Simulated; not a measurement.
# CsZn4As3, r2SCAN: a self-consistent calculation at fixed positions

Program: an electronic-structure code (development build), plane waves with its own PAW datasets. The cell is strained, with displaced atoms. It was generated, and needn't be a real material.

## Input

Lengths are in Å, energies in eV and positions fractional. Keys for the starting density, mixing and convergence are left out.

```yaml
crystal:
  lattice:
    - [4.117698, 0.067073, -0.023925]
    - [0.067073, 4.325351, 0.039863]
    - [-0.06052, 0.100838, 10.719177]
  atoms:
    - { symbol: Cs, position: [0.015002, 0.020569, 0.503115] }
    - { symbol: Zn, position: [0.018615, 0.519689, 0.15615] }
    - { symbol: Zn, position: [0.561222, 0.022784, 0.145605] }
    - { symbol: Zn, position: [0.979636, 0.508334, 0.856481] }
    - { symbol: Zn, position: [0.516574, 0.010497, 0.834075] }
    - { symbol: As, position: [0.506849, 0.520704, 0.275317] }
    - { symbol: As, position: [0.515678, 0.507814, 0.714442] }
    - { symbol: As, position: [0.005337, 0.024273, 0.991248] }
kpoints:
  mp_grid: { grid: [5, 4, 2], shift: [0.0, 0.5, 0.5] }
magnetization:
  spin_polarized: false
scf:
  occupations: { method: fermi_dirac, width: 0.1093 }
  lower_state_search: "off"
hamiltonian:
  pseudopotentials: { kind: paw }
  xc: r2scan
basis:
  ecutwfc: 500
```

## Result

- Free energy: -33585.3620 eV per cell, -4198.1702 eV per atom (its zero depends on the PAW datasets)
- Energy extrapolated to zero smearing: -33585.3590 eV per cell
- Valence electrons: 102
- k-points at the start of the run: 20
- Spin: not polarised

Electrons near each atom are the smooth valence density's integral over a sphere (radii in Å: Cs 1.40, Zn 1.40, As 1.40). The spheres may overlap, only waves up to 11 Å⁻¹ are summed, and the values aren't ionic charges.

| Atom | Electrons |
|---|---|
| Cs 1 | 6.69 |
| Zn 2 | 11.26 |
| Zn 3 | 11.20 |
| Zn 4 | 11.26 |
| Zn 5 | 11.21 |
| As 6 | 14.20 |
| As 7 | 14.18 |
| As 8 | 14.24 |

Long-wave Fourier components of the smooth valence density, as its integral over the cell times exp(-iG·r), in electrons:

| h k l | d, Å | Re | Im |
|---|---|---|---|
| 0 0 1 | 10.717 | 27.4 | 1.08 |
| 0 0 2 | 5.359 | -19.5 | -0.88 |
| 0 1 0 | 4.323 | -7.42 | -0.64 |
| 1 0 0 | 4.116 | -6.67 | 5.62 |
| 0 1 1 | 4.036 | 12.1 | 0.15 |
| 0 1 -1 | 3.983 | 9.86 | -3.66 |
| 1 0 -1 | 3.858 | 13.1 | 3.20 |
| 1 0 1 | 3.827 | 12.1 | 1.79 |
| 0 0 3 | 3.572 | -15.7 | 1.89 |
| 0 1 2 | 3.396 | 33.1 | -2.78 |
| 0 1 -2 | 3.334 | 33.1 | -4.89 |
| 1 0 -2 | 3.283 | 34.2 | -6.21 |
| 1 0 2 | 3.246 | 35.3 | -0.25 |
| 1 1 0 | 3.030 | 0.81 | 1.27 |

This state isn't known to be the ground state.
